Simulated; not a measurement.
# Cd8, PBE +U: a self-consistent calculation at fixed positions

Program: an electronic-structure code (development build), plane waves with its own PAW datasets. The cell is strained, with displaced atoms. It was generated, and needn't be a real material.

## Input

Lengths are in Å, energies in eV and positions fractional. Keys for the starting density, mixing and convergence are left out.

```yaml
crystal:
  lattice:
    - [4.48423, 2.591668, -0.003018]
    - [-2.990516, 5.185121, -0.003167]
    - [1.493134, 2.587885, 5.645268]
  atoms:
    - { symbol: Cd, position: [0.048871, 0.18852, 0.244093] }
    - { symbol: Cd, position: [0.047272, 0.702021, 0.247542] }
    - { symbol: Cd, position: [0.543531, 0.945641, 0.262018] }
    - { symbol: Cd, position: [0.563742, 0.440729, 0.22944] }
    - { symbol: Cd, position: [0.442219, 0.552078, 0.770072] }
    - { symbol: Cd, position: [0.45999, 0.048363, 0.751416] }
    - { symbol: Cd, position: [0.954951, 0.314838, 0.763645] }
    - { symbol: Cd, position: [0.950552, 0.800831, 0.760533] }
kpoints:
  mp_grid: { grid: [4, 3, 3], shift: [0.0, 0.0, 0.0] }
magnetization:
  spin_polarized: false
scf:
  occupations: { method: fermi_dirac }
  lower_state_search: "off"
hamiltonian:
  pseudopotentials: { kind: paw }
  xc: pbe
  hubbard:
    projectors: all-electron-ortho-atomic
    sites: [{ species: Cd, l: d, u_eff: 6.81 }]
basis:
  ecutwfc: 420
```

## Result

- Free energy: -66034.9710 eV per cell, -8254.3714 eV per atom (its zero depends on the PAW datasets)
- Energy extrapolated to zero smearing: -66034.9289 eV per cell
- Valence electrons: 160
- k-points at the start of the run: 19
- Spin: not polarised

Electrons near each atom are the smooth valence density's integral over a sphere (radii in Å: Cd 1.40). The spheres may overlap, only waves up to 11 Å⁻¹ are summed, and the values aren't ionic charges.

| Atom | Electrons |
|---|---|
| Cd 1 | 18.76 |
| Cd 2 | 18.74 |
| Cd 3 | 18.75 |
| Cd 4 | 18.75 |
| Cd 5 | 18.76 |
| Cd 6 | 18.74 |
| Cd 7 | 18.75 |
| Cd 8 | 18.76 |

Eigenvalues of the Hubbard occupation matrices (for one spin):

- Cd 1 4d: 1.00 1.00 1.00 1.00 1.00
- Cd 2 4d: 1.00 1.00 1.00 1.00 1.00
- Cd 3 4d: 1.00 1.00 1.00 1.00 1.00
- Cd 4 4d: 1.00 1.00 1.00 1.00 1.00
- Cd 5 4d: 1.00 1.00 1.00 1.00 1.00
- Cd 6 4d: 1.00 1.00 1.00 1.00 1.00
- Cd 7 4d: 1.00 1.00 1.00 1.00 1.00
- Cd 8 4d: 1.00 1.00 1.00 1.00 1.00

Long-wave Fourier components of the smooth valence density, as its integral over the cell times exp(-iG·r), in electrons:

| h k l | d, Å | Re | Im |
|---|---|---|---|
| 0 1 0 | 5.787 | 0.28 | 0.94 |
| 0 0 1 | 5.648 | 6.90 | -0.03 |
| 1 0 0 | 4.710 | 0.58 | 0.77 |
| 1 0 1 | 4.706 | 1.71 | -0.22 |
| 0 1 1 | 4.683 | -5.93 | -3.87 |
| 1 1 1 | 3.860 | 1.93 | -3.52 |
| 1 -1 0 | 3.857 | -2.34 | -1.64 |
| 0 1 -1 | 3.608 | -3.84 | 1.39 |
| 1 1 0 | 3.478 | -0.56 | 0.05 |
| 1 -1 1 | 3.473 | 0.02 | -1.95 |
| 1 0 -1 | 3.047 | -0.76 | 0.49 |
| 1 0 2 | 3.044 | -0.65 | -0.09 |
| 1 -1 -1 | 2.959 | 6.46 | 0.97 |
| 1 1 2 | 2.958 | 1.04 | -2.82 |

This state isn't known to be the ground state.
